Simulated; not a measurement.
# V4Ni8, PBEsol: a self-consistent calculation at fixed positions

Program: an electronic-structure code (development build), plane waves with its own PAW datasets. The cell is strained, with displaced atoms. It was generated, and needn't be a real material.

## Input

Lengths are in Å, energies in eV and positions fractional. Keys for the starting density, mixing and convergence are left out.

```yaml
crystal:
  lattice:
    - [-1.272046, -3.786659, 5.290967]
    - [5.092656, 0.002674, 0.002994]
    - [1.276198, 3.789753, 1.766874]
  atoms:
    - { symbol: V, position: [0.008368, 0.004797, 0.991439] }
    - { symbol: V, position: [0.989056, 0.500583, 0.022559] }
    - { symbol: V, position: [0.512047, 0.995992, 0.500221] }
    - { symbol: V, position: [0.523743, 0.498714, 0.492561] }
    - { symbol: Ni, position: [0.349033, 0.293726, 0.028067] }
    - { symbol: Ni, position: [0.328037, 0.841451, 0.979069] }
    - { symbol: Ni, position: [0.82732, 0.323841, 0.544183] }
    - { symbol: Ni, position: [0.797996, 0.878012, 0.505665] }
    - { symbol: Ni, position: [0.162502, 0.145677, 0.482477] }
    - { symbol: Ni, position: [0.16334, 0.681291, 0.492007] }
    - { symbol: Ni, position: [0.669264, 0.139752, 0.011772] }
    - { symbol: Ni, position: [0.662863, 0.659614, 0.004846] }
kpoints:
  mp_grid: { grid: [3, 4, 5], shift: [0.5, 0.0, 0.0] }
magnetization:
  spin_polarized: true
scf:
  occupations: { method: fermi_dirac }
hamiltonian:
  pseudopotentials: { kind: paw }
  xc: pbesol
basis:
  ecutwfc: 420
```

## Result

- Free energy: -57982.4144 eV per cell, -4831.8679 eV per atom (its zero depends on the PAW datasets)
- Energy extrapolated to zero smearing: -57982.2382 eV per cell
- Valence electrons: 196
- k-points at the start of the run: 31
- Spin: collinear, with every site's spin moment under 0.01 μB

Electrons near each atom are the smooth valence density's integral over a sphere (radii in Å: V 1.40, Ni 1.38). The spheres may overlap, only waves up to 11 Å⁻¹ are summed, and the values aren't ionic charges.

| Atom | Electrons |
|---|---|
| V 1 | 12.68 |
| V 2 | 12.50 |
| V 3 | 12.97 |
| V 4 | 12.60 |
| Ni 5 | 18.05 |
| Ni 6 | 18.08 |
| Ni 7 | 18.24 |
| Ni 8 | 18.42 |
| Ni 9 | 18.07 |
| Ni 10 | 17.92 |
| Ni 11 | 18.25 |
| Ni 12 | 18.14 |

Long-wave Fourier components of the smooth valence density, as the integral over the cell of the density times exp(-iG·r), in electrons:

| h k l | d, Å | Re | Im |
|---|---|---|---|
| 1 0 0 | 6.396 | -4.19 | 5.54 |
| 0 1 0 | 4.826 | 13.4 | -2.26 |
| 1 -1 0 | 4.128 | -2.56 | -1.15 |
| 0 0 1 | 4.109 | 0.20 | -1.33 |
| 1 0 -1 | 3.788 | -13.8 | -4.61 |
| 0 1 1 | 3.630 | -3.43 | 1.19 |
| 1 1 0 | 3.626 | 1.66 | -3.49 |
| 1 -1 -1 | 3.588 | 2.15 | -1.52 |
| 1 0 1 | 3.200 | -23.8 | -0.86 |
| 2 0 0 | 3.198 | -24.2 | -8.49 |
| 1 1 1 | 2.851 | -1.28 | 3.90 |
| 2 -1 0 | 2.847 | -19.4 | 2.78 |
| 2 -1 -1 | 2.791 | 4.63 | -1.84 |
| 0 1 -1 | 2.791 | 0.37 | -1.46 |

This state isn't known to be the ground state.
